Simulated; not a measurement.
# Zn18Ni18, r2SCAN: a self-consistent calculation at fixed positions

Program: an electronic-structure code (development build), plane waves with its own PAW datasets. The cell is a slab in vacuum. It was generated, and needn't be a real material.

## Input

Lengths are in Å, energies in eV and positions fractional. Keys for the starting density, mixing and convergence are left out.

```yaml
crystal:
  lattice:
    - [5.040344, 0.0, 0.0]
    - [0.025812, 3.933064, 0.0]
    - [0.0, 0.0, 37.85981092]
  atoms:
    - { symbol: Zn, position: [0.881196, 0.532309, 0.2248858] }
    - { symbol: Zn, position: [0.481231, 0.484536, 0.29203311] }
    - { symbol: Zn, position: [0.053847, 0.517019, 0.35239705] }
    - { symbol: Zn, position: [0.69091, 0.474209, 0.4174699] }
    - { symbol: Zn, position: [0.263507, 0.46485, 0.48130377] }
    - { symbol: Zn, position: [0.86267, 0.474265, 0.55200171] }
    - { symbol: Zn, position: [0.431108, 0.460745, 0.61139241] }
    - { symbol: Zn, position: [0.042275, 0.45237, 0.67323008] }
    - { symbol: Zn, position: [0.604875, 0.459684, 0.74215596] }
    - { symbol: Zn, position: [0.177626, 0.993996, 0.25233959] }
    - { symbol: Zn, position: [0.789431, 0.992014, 0.32110082] }
    - { symbol: Zn, position: [0.376981, 0.008976, 0.38718522] }
    - { symbol: Zn, position: [0.950508, 0.951382, 0.44803253] }
    - { symbol: Zn, position: [0.55111, 0.980943, 0.52063538] }
    - { symbol: Zn, position: [0.135447, 0.941853, 0.57917347] }
    - { symbol: Zn, position: [0.723183, 0.955206, 0.64506632] }
    - { symbol: Zn, position: [0.305647, 0.965904, 0.70861409] }
    - { symbol: Zn, position: [0.927734, 0.935239, 0.77548752] }
    - { symbol: Ni, position: [0.405431, 0.498022, 0.22451248] }
    - { symbol: Ni, position: [0.004011, 0.477654, 0.28852894] }
    - { symbol: Ni, position: [0.596526, 0.471746, 0.35362543] }
    - { symbol: Ni, position: [0.191835, 0.501715, 0.41944002] }
    - { symbol: Ni, position: [0.785473, 0.504567, 0.48193956] }
    - { symbol: Ni, position: [0.357489, 0.457563, 0.54823671] }
    - { symbol: Ni, position: [0.940981, 0.443449, 0.6131881] }
    - { symbol: Ni, position: [0.528663, 0.454986, 0.67638293] }
    - { symbol: Ni, position: [0.13474, 0.440021, 0.74393209] }
    - { symbol: Ni, position: [0.692419, 0.995987, 0.25808369] }
    - { symbol: Ni, position: [0.291025, 0.019434, 0.32463922] }
    - { symbol: Ni, position: [0.899839, 0.999168, 0.38947243] }
    - { symbol: Ni, position: [0.503548, 0.952462, 0.44755487] }
    - { symbol: Ni, position: [0.049328, 0.948182, 0.51701873] }
    - { symbol: Ni, position: [0.654192, 0.967074, 0.58115338] }
    - { symbol: Ni, position: [0.202253, 0.981925, 0.64762985] }
    - { symbol: Ni, position: [0.81681, 0.936972, 0.70844944] }
    - { symbol: Ni, position: [0.416185, 0.930215, 0.77356141] }
kpoints:
  mp_grid: { grid: [4, 5, 1], shift: [0.5, 0.0, 0.0] }
magnetization:
  spin_polarized: false
scf:
  occupations: { method: gaussian, width: 0.0444 }
  lower_state_search: "off"
hamiltonian:
  pseudopotentials: { kind: paw }
  xc: r2scan
efield:
  axis: 3
  dipole_correction: true
basis:
  ecutwfc: 500
```

## Result

- Free energy: -165078.6272 eV per cell, -4585.5174 eV per atom (its zero depends on the PAW datasets)
- Energy extrapolated to zero smearing: -165078.6209 eV per cell
- Valence electrons: 540
- k-points at the start of the run: 10
- Spin: not polarised

Electrons near each atom are the smooth valence density's integral over a sphere (radii in Å: Zn 1.40, Ni 1.38). The spheres may overlap, only waves up to 11 Å⁻¹ are summed, and the values aren't ionic charges.

| Atom | Electrons |
|---|---|
| Zn 1 | 11.31 |
| Zn 2 | 11.59 |
| Zn 3 | 11.67 |
| Zn 4 | 11.76 |
| Zn 5 | 11.51 |
| Zn 6 | 11.70 |
| Zn 7 | 11.59 |
| Zn 8 | 11.73 |
| Zn 9 | 11.50 |
| Zn 10 | 11.48 |
| Zn 11 | 11.63 |
| Zn 12 | 11.64 |
| Zn 13 | 11.82 |
| Zn 14 | 11.54 |
| Zn 15 | 11.69 |
| Zn 16 | 11.65 |
| Zn 17 | 11.64 |
| Zn 18 | 11.21 |
| Ni 19 | 17.42 |
| Ni 20 | 17.75 |
| Ni 21 | 17.79 |
| Ni 22 | 17.82 |
| Ni 23 | 17.70 |
| Ni 24 | 17.81 |
| Ni 25 | 17.88 |
| Ni 26 | 17.74 |
| Ni 27 | 17.63 |
| Ni 28 | 17.65 |
| Ni 29 | 17.76 |
| Ni 30 | 17.89 |
| Ni 31 | 17.81 |
| Ni 32 | 17.72 |
| Ni 33 | 17.85 |
| Ni 34 | 17.87 |
| Ni 35 | 17.67 |
| Ni 36 | 17.47 |

Long-wave Fourier components of the smooth valence density, as its integral over the cell times exp(-iG·r), in electrons:

| h k l | d, Å | Re | Im |
|---|---|---|---|
| 0 0 1 | 37.860 | -285 | -0.65 |
| 0 0 2 | 18.930 | -72.6 | -0.79 |
| 0 0 3 | 12.620 | 72.2 | 0.33 |
| 0 0 4 | 9.465 | 55.9 | 2.31 |
| 0 0 5 | 7.572 | -7.22 | -1.85 |
| 0 0 6 | 6.310 | -53.9 | -1.40 |
| 0 0 7 | 5.409 | -5.54 | 3.59 |
| 1 0 0 | 5.040 | 1.46 | -0.56 |
| 1 0 1 | 4.996 | 1.50 | -2.89 |
| 1 0 -1 | 4.996 | -15.8 | -7.96 |
| 1 0 2 | 4.870 | 6.52 | 7.36 |
| 1 0 -2 | 4.870 | 8.25 | 9.10 |
| 0 0 8 | 4.732 | 20.5 | -5.42 |
| 1 0 3 | 4.681 | -0.95 | 2.09 |

This state isn't known to be the ground state.
